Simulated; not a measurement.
# Rh2Fe2, PBEsol with spin-orbit coupling: a self-consistent calculation at fixed positions

Program: an electronic-structure code (development build), plane waves with its own PAW datasets. The cell is strained, with displaced atoms. It was generated, and needn't be a real material.

## Input

Lengths are in Å, energies in eV and positions fractional. Keys for the starting density, mixing and convergence are left out.

```yaml
crystal:
  lattice:
    - [6.033547, -0.059093, -0.104567]
    - [-0.029546, 2.994067, -0.050888]
    - [-0.052284, -0.050888, 2.972283]
  atoms:
    - { symbol: Rh, position: [0.276251, 0.501311, 0.582007] }
    - { symbol: Rh, position: [0.775268, 0.562487, 0.462419] }
    - { symbol: Fe, position: [0.051027, 0.002274, 0.938473] }
    - { symbol: Fe, position: [0.503052, 0.943227, 0.997172] }
kpoints:
  mp_grid: { grid: [3, 6, 6], shift: [0.5, 0.0, 0.5] }
magnetization:
  noncollinear: true
  spin_orbit: true
scf:
  occupations: { method: fermi_dirac }
hamiltonian:
  pseudopotentials: { kind: paw_fr }
  xc: pbesol
basis:
  ecutwfc: 420
```

## Result

- Free energy: -21576.6293 eV per cell, -5394.1573 eV per atom (its zero depends on the PAW datasets)
- Energy extrapolated to zero smearing: -21576.4447 eV per cell
- Valence electrons: 66
- k-points at the start of the run: 54
- Spin: spinor wavefunctions, with every site's spin moment under 0.01 μB

Electrons near each atom are the smooth valence density's integral over a sphere (radii in Å: Rh 1.40, Fe 1.40). The spheres may overlap, only waves up to 11 Å⁻¹ are summed, and the values aren't ionic charges.

| Atom | Electrons |
|---|---|
| Rh 1 | 16.62 |
| Rh 2 | 16.21 |
| Fe 3 | 16.00 |
| Fe 4 | 16.05 |

Long-wave Fourier components of the smooth valence density, as the integral over the cell of the density times exp(-iG·r), in electrons:

| h k l | d, Å | Re | Im |
|---|---|---|---|
| 1 0 0 | 6.030 | -0.83 | -4.28 |
| 2 0 0 | 3.015 | 0.31 | -0.48 |
| 0 1 0 | 2.992 | 1.63 | 8.04 |
| 0 0 1 | 2.970 | 2.41 | 7.28 |
| 1 -1 0 | 2.703 | 4.02 | 0.85 |
| 1 0 -1 | 2.702 | -9.65 | -6.43 |
| 1 1 0 | 2.659 | -3.33 | -5.73 |
| 1 0 1 | 2.627 | 6.64 | -1.40 |
| 2 0 -1 | 2.154 | 27.0 | -10.7 |
| 2 -1 0 | 2.146 | 29.7 | -10.4 |
| 0 1 -1 | 2.145 | 28.9 | -1.28 |
| 2 1 0 | 2.102 | 27.4 | -9.59 |
| 2 0 1 | 2.079 | 28.7 | -8.17 |
| 0 1 1 | 2.072 | 29.0 | 1.73 |

A later search on this cell and these settings reached a state 357 meV per atom lower, so the state above isn't the ground state.
